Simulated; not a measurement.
# Ir2BSiZn, r2SCAN: a self-consistent calculation at fixed positions

Program: an electronic-structure code (development build), plane waves with its own PAW datasets. The cell is a crystal's, with a point defect. It was generated, and needn't be a real material.

## Input

Lengths are in Å, energies in eV and positions fractional. Keys for the starting density, mixing and convergence are left out.

```yaml
crystal:
  lattice:
    - [0.064635, 3.08741, -0.042504]
    - [3.099381, 0.064635, 0.012227]
    - [1.555969, 1.666542, -6.446242]
  atoms:
    - { symbol: Ir, position: [0.357859, 0.264812, 0.252579] }
    - { symbol: Ir, position: [0.56963, 0.567687, 0.759166] }
    - { symbol: B, position: [0.78044, 0.228475, 0.508744] }
    - { symbol: Si, position: [0.228207, 0.648557, 0.51965] }
    - { symbol: Zn, position: [0.048667, 0.974198, 0.038288] }
kpoints:
  mp_grid: { grid: [6, 6, 3], shift: [0.0, 0.0, 0.5] }
magnetization:
  spin_polarized: false
scf:
  occupations: { method: fermi_dirac }
  lower_state_search: "off"
hamiltonian:
  pseudopotentials: { kind: paw }
  xc: r2scan
basis:
  ecutwfc: 500
```

## Result

- Free energy: -28018.5554 eV per cell, -5603.7111 eV per atom (its zero depends on the PAW datasets)
- Energy extrapolated to zero smearing: -28018.5141 eV per cell
- Valence electrons: 53
- k-points at the start of the run: 56
- Spin: not polarised

Electrons near each atom are the smooth valence density's integral over a sphere (radii in Å: Ir 1.40, B 1.15, Si 1.40, Zn 1.40). The spheres may overlap, only waves up to 11 Å⁻¹ are summed, and the values aren't ionic charges.

| Atom | Electrons |
|---|---|
| Ir 1 | 16.49 |
| Ir 2 | 16.49 |
| B 3 | 3.29 |
| Si 4 | 5.18 |
| Zn 5 | 11.76 |

Long-wave Fourier components of the smooth valence density, as its integral over the cell times exp(-iG·r), in electrons:

| h k l | d, Å | Re | Im |
|---|---|---|---|
| 0 0 1 | 6.429 | 5.70 | -2.12 |
| 0 0 2 | 3.215 | -10.8 | -3.03 |
| 1 0 1 | 3.019 | -5.59 | -7.06 |
| 0 1 0 | 3.017 | -2.17 | -4.94 |
| 0 1 1 | 3.005 | -5.66 | -8.09 |
| 1 0 0 | 2.980 | -6.72 | -5.86 |
| 1 0 2 | 2.538 | 18.1 | -3.06 |
| 0 1 -1 | 2.521 | 18.4 | 10.6 |
| 0 1 2 | 2.500 | 15.0 | 1.09 |
| 1 0 -1 | 2.471 | 16.6 | 1.60 |
| 1 1 1 | 2.233 | 15.8 | 6.35 |
| 0 0 3 | 2.143 | 3.90 | -4.29 |
| 1 -1 0 | 2.141 | 17.0 | -6.34 |
| 1 1 2 | 2.119 | 6.92 | -3.33 |

This state isn't known to be the ground state.
